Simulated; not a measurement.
# F10Li4Ir2, a composed functional +U: a self-consistent calculation at fixed positions

Program: an electronic-structure code (development build), plane waves with its own PAW datasets. The cell is a slab in vacuum. It was generated, and needn't be a real material.

## Input

Lengths are in Å, energies in eV and positions fractional. Keys for the starting density, mixing and convergence are left out.

```yaml
crystal:
  lattice:
    - [5.677072, 0.0, 0.0]
    - [-0.23194, -9.114699, 0.0]
    - [0.0, 0.0, 12.46475]
  atoms:
    - { symbol: F, position: [0.285949, 0.53763, 0.184393] }
    - { symbol: F, position: [0.261948, 0.052582, 0.164873] }
    - { symbol: F, position: [0.745214, 0.559329, 0.268934] }
    - { symbol: F, position: [0.702575, 0.614938, 0.02999] }
    - { symbol: F, position: [0.768251, 0.046273, 0.091904] }
    - { symbol: F, position: [0.411599, 0.303538, 0.05517] }
    - { symbol: Li, position: [0.384572, 0.675433, 0.065383] }
    - { symbol: Li, position: [0.945028, 0.603358, 0.147366] }
    - { symbol: Li, position: [0.716073, 0.234932, 0.012245] }
    - { symbol: Li, position: [0.574555, 0.007163, 0.208638] }
    - { symbol: Ir, position: [0.049696, 0.948717, 0.039796] }
    - { symbol: Ir, position: [0.252177, 0.302766, 0.181908] }
    - { symbol: F, position: [0.492518, 0.805167, 0.224319] }
    - { symbol: F, position: [0.982289, 0.335743, 0.102391] }
    - { symbol: F, position: [0.013803, 0.79915, 0.136719] }
    - { symbol: F, position: [0.554073, 0.264389, 0.25017] }
kpoints:
  mp_grid: { grid: [3, 2, 1], shift: [0.5, 0.0, 0.0] }
magnetization:
  spin_polarized: false
scf:
  occupations: { method: fermi_dirac }
  lower_state_search: "off"
hamiltonian:
  pseudopotentials: { kind: paw }
  xc: { exchange: { slater: 0.67, rpbe: 0.33 }, correlation: pbesol }
  hubbard:
    projectors: all-electron-ortho-atomic
    sites: [{ species: Ir, l: d, u_eff: 1.15 }]
basis:
  ecutwfc: 420
```

## Result

- Free energy: -32165.7425 eV per cell, -2010.3589 eV per atom (its zero depends on the PAW datasets)
- Energy extrapolated to zero smearing: -32165.5402 eV per cell
- Valence electrons: 116
- k-points at the start of the run: 4
- Spin: not polarised

Electrons near each atom are the smooth valence density's integral over a sphere (radii in Å: F 0.96, Li 1.40, Ir 1.40). The spheres may overlap, only waves up to 11 Å⁻¹ are summed, and the values aren't ionic charges.

| Atom | Electrons |
|---|---|
| F 1 | 6.59 |
| F 2 | 6.61 |
| F 3 | 6.48 |
| F 4 | 6.62 |
| F 5 | 6.70 |
| F 6 | 6.75 |
| Li 7 | 2.76 |
| Li 8 | 3.49 |
| Li 9 | 2.84 |
| Li 10 | 3.44 |
| Ir 11 | 15.97 |
| Ir 12 | 16.28 |
| F 13 | 6.56 |
| F 14 | 6.75 |
| F 15 | 6.73 |
| F 16 | 6.66 |

Eigenvalues of the Hubbard occupation matrices (for one spin):

- Ir 11 5d: 0.28 0.56 0.99 0.99 0.99
- Ir 12 5d: 0.31 0.37 0.93 0.94 0.99

Long-wave Fourier components of the smooth valence density, as its integral over the cell times exp(-iG·r), in electrons:

| h k l | d, Å | Re | Im |
|---|---|---|---|
| 0 0 1 | 12.465 | 65.9 | -75.4 |
| 0 1 0 | 9.115 | 1.86 | -9.90 |
| 0 1 1 | 7.357 | -0.19 | 0.32 |
| 0 1 -1 | 7.357 | 18.3 | -8.60 |
| 0 0 2 | 6.232 | -7.89 | -61.0 |
| 1 0 0 | 5.675 | 2.19 | -10.4 |
| 1 0 1 | 5.165 | 0.82 | -0.36 |
| 1 0 -1 | 5.165 | 24.0 | -11.8 |
| 0 1 2 | 5.145 | 5.03 | -0.41 |
| 0 1 -2 | 5.145 | 21.2 | 11.2 |
| 1 -1 0 | 4.874 | 24.7 | -11.4 |
| 1 1 0 | 4.764 | -1.99 | 5.64 |
| 0 2 0 | 4.557 | -3.11 | 8.76 |
| 1 -1 1 | 4.539 | 14.7 | -16.8 |

This state isn't known to be the ground state.
